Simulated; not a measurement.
# Ge2Au2Y2, r2SCAN with spin-orbit coupling: a self-consistent calculation at fixed positions

Program: an electronic-structure code (development build), plane waves with its own PAW datasets. The cell matches entry 1510171 of the Crystallography Open Database, at 1.045 times its volume per atom.

## Input

Lengths are in Å, energies in eV and positions fractional. Keys for the starting density, mixing and convergence are left out.

```yaml
crystal:
  lattice:
    - [2.237538, 3.875527, 0.0]
    - [-2.237538, 3.875527, 0.0]
    - [0.0, 0.0, 7.416448]
  atoms:
    - { symbol: Ge, position: [0.3333, 0.3334, 0.825] }
    - { symbol: Ge, position: [0.6666, 0.6667, 0.325] }
    - { symbol: Au, position: [0.3333, 0.3334, 0.25] }
    - { symbol: Au, position: [0.6666, 0.6667, 0.75] }
    - { symbol: "Y", position: [0.0, 0.0, 0.0341] }
    - { symbol: "Y", position: [0.0, 0.0, 0.5341] }
kpoints:
  mp_grid: { grid: [5, 5, 3], shift: [0.0, 0.0, 0.5] }
magnetization:
  noncollinear: true
  spin_orbit: true
scf:
  occupations: { method: fermi_dirac }
hamiltonian:
  pseudopotentials: { kind: paw_fr }
  xc: r2scan
basis:
  ecutwfc: 500
```

## Result

- Free energy: -42593.1700 eV per cell, -7098.8617 eV per atom (its zero depends on the PAW datasets)
- Energy extrapolated to zero smearing: -42593.1515 eV per cell
- Valence electrons: 88
- k-points at the start of the run: 24
- Spin: spinor wavefunctions, with every site's spin moment under 0.01 μB

Electrons near each atom are the smooth valence density's integral over a sphere (radii in Å: Ge 1.40, Au 1.40, Y 1.40). The spheres may overlap, only waves up to 11 Å⁻¹ are summed, and the values aren't ionic charges.

| Atom | Electrons |
|---|---|
| Ge 1 | 13.04 |
| Ge 2 | 13.04 |
| Au 3 | 18.02 |
| Au 4 | 18.02 |
| Y 5 | 8.80 |
| Y 6 | 8.80 |

Long-wave Fourier components of the smooth valence density, as its integral over the cell times exp(-iG·r), in electrons:

| h k l | d, Å | Re | Im |
|---|---|---|---|
| 0 1 0 | 3.876 | -11.8 | 0.01 |
| 1 0 0 | 3.876 | -11.8 | -0.01 |
| 1 1 0 | 3.876 | -11.8 | 0.00 |
| 0 0 2 | 3.708 | -28.4 | 12.1 |
| 0 1 1 | 3.435 | -6.55 | -8.26 |
| 0 1 -1 | 3.435 | 6.54 | -8.26 |
| 1 0 1 | 3.435 | -6.54 | -8.26 |
| 1 0 -1 | 3.435 | 6.55 | -8.26 |
| 1 1 1 | 3.435 | 6.54 | 8.26 |
| 1 1 -1 | 3.435 | -6.54 | 8.26 |
| 0 1 2 | 2.679 | 23.9 | -11.1 |
| 0 1 -2 | 2.679 | 24.0 | 11.1 |
| 1 0 2 | 2.679 | 24.0 | -11.1 |
| 1 0 -2 | 2.679 | 23.9 | 11.1 |

This state isn't known to be the ground state.
